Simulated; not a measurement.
# B, PBE: a self-consistent calculation at fixed positions

Program: an electronic-structure code (development build), plane waves with its own PAW datasets. The system is an isolated atom, molecule or cluster in a periodic box.

## Input

Lengths are in Å, energies in eV and positions fractional. Keys for the starting density, mixing and convergence are left out.

```yaml
crystal:
  lattice:
    - [8.690472, 0.0, 0.0]
    - [0.0, 8.619687, 0.0]
    - [0.0, 0.0, 8.234191]
  atoms:
    - { symbol: B, position: [0.5, 0.5, 0.5], spin: 1.0 }
kpoints:
  mp_grid: { grid: [1, 1, 1], shift: [0.0, 0.0, 0.0] }
magnetization:
  spin_polarized: true
scf:
  occupations: { method: fermi_dirac }
hamiltonian:
  pseudopotentials: { kind: paw }
  xc: pbe
basis:
  ecutwfc: 420
```

## Result

- Free energy: -149.6866 eV per cell, -149.6866 eV per atom (its zero depends on the PAW datasets)
- Energy extrapolated to zero smearing: -149.6398 eV per cell
- Valence electrons: 3
- k-points at the start of the run: 1 (the crystal's symmetry wasn't imposed)
- Spin: collinear
- Total spin moment of the cell: about 1.0 μB

Electrons near each atom are the smooth valence density's integral over a sphere (radii in Å: B 1.15). The spheres may overlap, only waves up to 11 Å⁻¹ are summed, and the values aren't ionic charges. The spin moments are the program's own, from other spheres that don't overlap.

| Atom | Electrons | Spin moment, μB |
|---|---|---|
| B 1 | 1.89 | 0.99 |

Long-wave Fourier components of the smooth valence density, as its integral over the cell times exp(-iG·r), in electrons:

| h k l | d, Å | Re | Im |
|---|---|---|---|
| 1 0 0 | 8.691 | -2.62 | 0.00 |
| 0 1 0 | 8.620 | -2.63 | 0.00 |
| 0 0 1 | 8.234 | -2.65 | 0.00 |
| 1 1 0 | 6.120 | 2.21 | 0.00 |
| 1 -1 0 | 6.120 | 2.41 | 0.00 |
| 1 0 1 | 5.977 | 2.30 | 0.00 |
| 1 0 -1 | 5.977 | 2.36 | 0.00 |
| 0 1 1 | 5.954 | 2.31 | 0.00 |
| 0 1 -1 | 5.954 | 2.36 | 0.00 |
| 1 1 1 | 4.912 | -1.92 | 0.00 |
| 1 1 -1 | 4.912 | -2.02 | 0.00 |
| 1 -1 1 | 4.912 | -2.14 | 0.00 |
| 1 -1 -1 | 4.912 | -2.15 | 0.00 |
| 2 0 0 | 4.345 | 1.80 | 0.00 |

This state isn't known to be the ground state.
